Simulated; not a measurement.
# Cd2F4, ωPBEh: a self-consistent calculation at fixed positions

Program: an electronic-structure code (development build), plane waves with its own PAW datasets. The cell is strained, with displaced atoms. It was generated, and needn't be a real material.

## Input

Lengths are in Å, energies in eV and positions fractional. Keys for the starting density, mixing and convergence are left out.

```yaml
crystal:
  lattice:
    - [-2.785262, -0.056584, 2.765572]
    - [2.721966, -0.034346, 2.702276]
    - [0.022238, 5.457896, -0.09093]
  atoms:
    - { symbol: Cd, position: [0.993297, 0.003615, 0.997671] }
    - { symbol: Cd, position: [0.504398, 0.514839, 0.515892] }
    - { symbol: F, position: [0.999925, 0.464581, 0.255505] }
    - { symbol: F, position: [0.502572, 0.003679, 0.759784] }
    - { symbol: F, position: [0.016629, 0.499755, 0.746792] }
    - { symbol: F, position: [0.517755, 0.984598, 0.239567] }
kpoints:
  mp_grid: { grid: [3, 3, 2], shift: [0, 0, 0] }
magnetization:
  spin_polarized: false
scf:
  occupations: { method: fermi_dirac }
hamiltonian:
  pseudopotentials: { kind: paw }
  xc: wpbeh
basis:
  ecutwfc: 420
```

## Result

The hybrid ran on the mesh above. Its free energy and density were then corrected to a 5×5×4 mesh, by adding the change that a PBE run showed between the two meshes.

- Free energy: -19747.1155 eV per cell, -3291.1859 eV per atom (its zero depends on the PAW datasets)
- Valence electrons: 68
- k-points at the start of the run: 10
- Spin: not polarised

Electrons near each atom are the smooth valence density's integral over a sphere (radii in Å: Cd 1.40, F 0.96). The spheres may overlap, only waves up to 11 Å⁻¹ are summed, and the values aren't ionic charges.

| Atom | Electrons |
|---|---|
| Cd 1 | 18.47 |
| Cd 2 | 18.42 |
| F 3 | 6.72 |
| F 4 | 6.74 |
| F 5 | 6.73 |
| F 6 | 6.72 |

Long-wave Fourier components of the smooth valence density, as its integral over the cell times exp(-iG·r), in electrons:

| h k l | d, Å | Re | Im |
|---|---|---|---|
| 0 0 1 | 5.455 | 0.57 | 1.93 |
| 1 0 0 | 3.924 | 0.00 | 1.22 |
| 0 1 0 | 3.835 | 0.19 | 0.16 |
| 1 0 -1 | 3.230 | 25.9 | 1.51 |
| 0 1 -1 | 3.164 | 29.4 | -0.23 |
| 1 0 1 | 3.142 | 27.6 | -0.98 |
| 0 1 1 | 3.111 | 27.7 | -2.78 |
| 1 -1 0 | 2.753 | 4.51 | 4.44 |
| 1 1 0 | 2.732 | 4.32 | -1.62 |
| 0 0 2 | 2.728 | 4.08 | -2.03 |
| 1 1 -1 | 2.476 | 1.36 | 0.44 |
| 1 -1 -1 | 2.465 | -1.80 | -1.13 |
| 1 -1 1 | 2.450 | 1.22 | 1.13 |
| 1 1 1 | 2.411 | -1.74 | 2.85 |

This state isn't known to be the ground state.
